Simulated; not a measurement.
# Se5Lu5, PBEsol: a self-consistent calculation at fixed positions

Program: an electronic-structure code (development build), plane waves with its own PAW datasets. The cell is a slab in vacuum. It was generated, and needn't be a real material.

## Input

Lengths are in Å, energies in eV and positions fractional. Keys for the starting density, mixing and convergence are left out.

```yaml
crystal:
  lattice:
    - [3.953567, 0.0, 0.0]
    - [1.984376, 3.462841, 0.0]
    - [0.0, 0.0, 27.83539]
  atoms:
    - { symbol: Se, position: [0.786928, 0.776782, 0.096452] }
    - { symbol: Se, position: [0.110009, 0.021486, 0.207045] }
    - { symbol: Se, position: [0.404165, 0.405229, 0.319074] }
    - { symbol: Se, position: [0.72465, 0.741632, 0.439447] }
    - { symbol: Se, position: [0.053549, 0.062563, 0.556253] }
    - { symbol: Lu, position: [0.060725, 0.117107, 0.030272] }
    - { symbol: Lu, position: [0.443346, 0.430174, 0.138883] }
    - { symbol: Lu, position: [0.771869, 0.720011, 0.260455] }
    - { symbol: Lu, position: [0.071375, 0.086806, 0.381541] }
    - { symbol: Lu, position: [0.403122, 0.431868, 0.493802] }
kpoints:
  mp_grid: { grid: [5, 5, 1], shift: [0.0, 0.5, 0.0] }
magnetization:
  spin_polarized: false
scf:
  occupations: { method: fermi_dirac }
  lower_state_search: "off"
hamiltonian:
  pseudopotentials: { kind: paw }
  xc: pbesol
basis:
  ecutwfc: 420
```

## Result

- Free energy: -100191.5447 eV per cell, -10019.1545 eV per atom (its zero depends on the PAW datasets)
- Energy extrapolated to zero smearing: -100191.4597 eV per cell
- Valence electrons: 205
- k-points at the start of the run: 13
- Spin: not polarised

Electrons near each atom are the smooth valence density's integral over a sphere (radii in Å: Se 1.40, Lu 1.40). The spheres may overlap, only waves up to 11 Å⁻¹ are summed, and the values aren't ionic charges.

| Atom | Electrons |
|---|---|
| Se 1 | 15.38 |
| Se 2 | 15.24 |
| Se 3 | 15.19 |
| Se 4 | 15.27 |
| Se 5 | 14.90 |
| Lu 6 | 22.69 |
| Lu 7 | 23.12 |
| Lu 8 | 22.98 |
| Lu 9 | 22.90 |
| Lu 10 | 22.90 |

Long-wave Fourier components of the smooth valence density, as its integral over the cell times exp(-iG·r), in electrons:

| h k l | d, Å | Re | Im |
|---|---|---|---|
| 0 0 1 | 27.835 | -23.5 | -106 |
| 0 0 2 | 13.918 | 25.8 | -13.9 |
| 0 0 3 | 9.278 | -18.8 | -23.6 |
| 0 0 4 | 6.959 | 13.6 | -17.8 |
| 0 0 5 | 5.567 | -9.64 | -6.32 |
| 0 0 6 | 4.639 | -0.47 | -9.81 |
| 0 0 7 | 3.977 | 9.13 | 10.8 |
| 0 0 8 | 3.479 | 27.1 | -17.3 |
| 0 1 0 | 3.463 | 6.54 | -8.51 |
| 1 1 0 | 3.437 | 20.8 | -7.18 |
| 0 1 1 | 3.436 | 15.1 | 5.71 |
| 0 1 -1 | 3.436 | -0.95 | -2.49 |
| 1 0 0 | 3.430 | 15.0 | -8.47 |
| 1 1 1 | 3.411 | -3.27 | -3.81 |

This state isn't known to be the ground state.
